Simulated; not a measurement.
# Ga3Mg3La3, PBE: a self-consistent calculation at fixed positions

Program: an electronic-structure code (development build), plane waves with its own PAW datasets. The cell is strained, with displaced atoms. It was generated, and needn't be a real material.

## Input

Lengths are in Å, energies in eV and positions fractional. Keys for the starting density, mixing and convergence are left out.

```yaml
crystal:
  lattice:
    - [7.658434, -0.07444, 0.008785]
    - [-3.893684, 6.718861, -0.018219]
    - [0.005311, -0.009652, 4.625836]
  atoms:
    - { symbol: Ga, position: [0.347434, 0.690822, 0.505048] }
    - { symbol: Ga, position: [0.678487, 0.375282, 0.568413] }
    - { symbol: Ga, position: [0.01531, 0.969913, 0.005286] }
    - { symbol: Mg, position: [0.253156, 0.011606, 0.445677] }
    - { symbol: Mg, position: [0.741605, 0.769466, 0.507835] }
    - { symbol: Mg, position: [0.934604, 0.234208, 0.49477] }
    - { symbol: La, position: [0.591278, 0.95136, 0.006965] }
    - { symbol: La, position: [0.385116, 0.414996, 0.934632] }
    - { symbol: La, position: [0.967081, 0.551965, 0.997968] }
kpoints:
  mp_grid: { grid: [3, 3, 4], shift: [0.0, 0.0, 0.5] }
magnetization:
  spin_polarized: false
scf:
  occupations: { method: fermi_dirac }
  lower_state_search: "off"
hamiltonian:
  pseudopotentials: { kind: paw }
  xc: pbe
basis:
  ecutwfc: 420
```

## Result

- Free energy: -35873.4432 eV per cell, -3985.9381 eV per atom (its zero depends on the PAW datasets)
- Energy extrapolated to zero smearing: -35873.3579 eV per cell
- Valence electrons: 102
- k-points at the start of the run: 18
- Spin: not polarised

Electrons near each atom are the smooth valence density's integral over a sphere (radii in Å: Ga 1.40, Mg 1.40, La 1.40). The spheres may overlap, only waves up to 11 Å⁻¹ are summed, and the values aren't ionic charges.

| Atom | Electrons |
|---|---|
| Ga 1 | 12.07 |
| Ga 2 | 12.10 |
| Ga 3 | 11.99 |
| Mg 4 | 8.89 |
| Mg 5 | 8.98 |
| Mg 6 | 8.92 |
| La 7 | 8.26 |
| La 8 | 8.21 |
| La 9 | 8.24 |

Long-wave Fourier components of the smooth valence density, as its integral over the cell times exp(-iG·r), in electrons:

| h k l | d, Å | Re | Im |
|---|---|---|---|
| 1 -1 0 | 6.700 | 3.05 | 0.38 |
| 0 1 0 | 6.681 | 2.56 | 5.27 |
| 1 0 0 | 6.589 | 2.16 | 4.24 |
| 0 0 1 | 4.626 | -14.6 | 4.51 |
| 1 -2 0 | 3.883 | 20.5 | -3.32 |
| 2 -1 0 | 3.829 | 8.33 | -3.51 |
| 1 1 0 | 3.818 | 15.9 | -11.5 |
| 1 -1 1 | 3.814 | 10.6 | -0.95 |
| 0 1 -1 | 3.811 | 3.78 | 8.75 |
| 1 -1 -1 | 3.800 | 8.48 | -2.34 |
| 0 1 1 | 3.796 | 10.1 | -7.98 |
| 1 0 -1 | 3.786 | 15.4 | 0.24 |
| 1 0 1 | 3.786 | 5.48 | -7.77 |
| 2 -2 0 | 3.350 | -3.95 | -9.52 |

This state isn't known to be the ground state.
